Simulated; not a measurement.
# KBr, Hartree-Fock: a self-consistent calculation at fixed positions

Program: an electronic-structure code (development build), plane waves with its own PAW datasets. The cell is a crystal's, with a point defect. It was generated, and needn't be a real material.

## Input

Lengths are in Å, energies in eV and positions fractional. Keys for the starting density, mixing and convergence are left out.

```yaml
crystal:
  lattice:
    - [0.007417, 3.189005, 3.181513]
    - [3.174318, -0.016031, 3.204961]
    - [3.159728, 3.197863, -0.001441]
  atoms:
    - { symbol: K, position: [0.967022, 0.007952, 0.0932] }
    - { symbol: Br, position: [0.557902, 0.458288, 0.465657] }
kpoints:
  mp_grid: { grid: [3, 3, 3], shift: [0, 0, 0] }
magnetization:
  spin_polarized: false
scf:
  occupations: { method: fermi_dirac }
hamiltonian:
  pseudopotentials: { kind: paw }
  xc: hf
basis:
  ecutwfc: 420
```

## Result

The hybrid ran on the mesh above. Its free energy and density were then corrected to a 5×5×5 mesh, by adding the change that a PBE run showed between the two meshes.

- Free energy: -4269.0771 eV per cell, -2134.5386 eV per atom (its zero depends on the PAW datasets)
- Valence electrons: 16
- k-points at the start of the run: 14
- Spin: not polarised

Electrons near each atom are the smooth valence density's integral over a sphere (radii in Å: K 1.40, Br 1.40). The spheres may overlap, only waves up to 11 Å⁻¹ are summed, and the values aren't ionic charges.

| Atom | Electrons |
|---|---|
| K 1 | 7.91 |
| Br 2 | 6.24 |

Long-wave Fourier components of the smooth valence density, as its integral over the cell times exp(-iG·r), in electrons:

| h k l | d, Å | Re | Im |
|---|---|---|---|
| 0 1 0 | 3.700 | 2.01 | -1.34 |
| 0 0 1 | 3.677 | 1.00 | -4.13 |
| 1 1 1 | 3.675 | 1.38 | -2.91 |
| 1 0 0 | 3.664 | 2.03 | 2.63 |
| 1 0 1 | 3.201 | 8.24 | -2.46 |
| 1 1 0 | 3.194 | 8.55 | 0.50 |
| 0 1 1 | 3.163 | 7.14 | -1.62 |
| 0 1 -1 | 2.270 | 4.47 | 1.92 |
| 1 2 1 | 2.255 | 4.40 | -1.17 |
| 1 -1 0 | 2.253 | 4.52 | 0.15 |
| 2 1 1 | 2.252 | 4.77 | -1.11 |
| 1 1 2 | 2.248 | 3.11 | -2.63 |
| 1 0 -1 | 2.240 | 3.56 | 1.84 |
| 1 -1 1 | 1.935 | 2.10 | -0.67 |

This state isn't known to be the ground state.
